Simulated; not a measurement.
# Bi4La2Au2, PBE: a self-consistent calculation at fixed positions

Program: an electronic-structure code (development build), plane waves with its own PAW datasets. The cell is strained, with displaced atoms. It was generated, and needn't be a real material.

## Input

Lengths are in Å, energies in eV and positions fractional. Keys for the starting density, mixing and convergence are left out.

```yaml
crystal:
  lattice:
    - [4.687356, 0.05192, 0.025936]
    - [0.05192, 4.7364, -0.088821]
    - [0.055744, -0.1909, 10.14468]
  atoms:
    - { symbol: Bi, position: [0.2102, 0.266567, 0.830947] }
    - { symbol: Bi, position: [0.705337, 0.743026, 0.147116] }
    - { symbol: La, position: [0.77502, 0.765355, 0.75183] }
    - { symbol: La, position: [0.24095, 0.211616, 0.225832] }
    - { symbol: Bi, position: [0.766286, 0.259248, 0.512] }
    - { symbol: Bi, position: [0.251952, 0.742116, 0.502254] }
    - { symbol: Au, position: [0.764252, 0.246657, 0.007783] }
    - { symbol: Au, position: [0.279653, 0.735502, 0.007101] }
kpoints:
  mp_grid: { grid: [4, 4, 2], shift: [0.5, 0.0, 0.5] }
magnetization:
  spin_polarized: false
scf:
  occupations: { method: fermi_dirac }
  lower_state_search: "off"
hamiltonian:
  pseudopotentials: { kind: paw }
  xc: pbe
basis:
  ecutwfc: 420
```

## Result

- Free energy: -88388.8911 eV per cell, -11048.6114 eV per atom (its zero depends on the PAW datasets)
- Energy extrapolated to zero smearing: -88388.8380 eV per cell
- Valence electrons: 120
- k-points at the start of the run: 16
- Spin: not polarised

Electrons near each atom are the smooth valence density's integral over a sphere (radii in Å: Bi 1.40, La 1.40, Au 1.40). The spheres may overlap, only waves up to 11 Å⁻¹ are summed, and the values aren't ionic charges.

| Atom | Electrons |
|---|---|
| Bi 1 | 12.96 |
| Bi 2 | 13.12 |
| La 3 | 8.22 |
| La 4 | 8.20 |
| Bi 5 | 12.85 |
| Bi 6 | 12.84 |
| Au 7 | 17.97 |
| Au 8 | 18.03 |

Long-wave Fourier components of the smooth valence density, as its integral over the cell times exp(-iG·r), in electrons:

| h k l | d, Å | Re | Im |
|---|---|---|---|
| 0 0 1 | 10.139 | 25.1 | 0.75 |
| 0 0 2 | 5.069 | 31.1 | -8.39 |
| 0 1 0 | 4.733 | -1.59 | 0.16 |
| 1 0 0 | 4.686 | 0.70 | 0.00 |
| 0 1 -1 | 4.352 | -6.39 | 1.78 |
| 1 0 1 | 4.273 | 1.32 | 5.94 |
| 1 0 -1 | 4.235 | -6.92 | -4.95 |
| 0 1 1 | 4.228 | 5.53 | -1.25 |
| 0 1 -2 | 3.527 | -16.8 | 2.60 |
| 1 0 2 | 3.461 | 13.5 | 6.28 |
| 1 0 -2 | 3.421 | -17.3 | -2.14 |
| 0 1 2 | 3.396 | 10.5 | 1.34 |
| 0 0 3 | 3.380 | -11.4 | -5.43 |
| 1 1 0 | 3.368 | 17.0 | -7.54 |

This state isn't known to be the ground state.
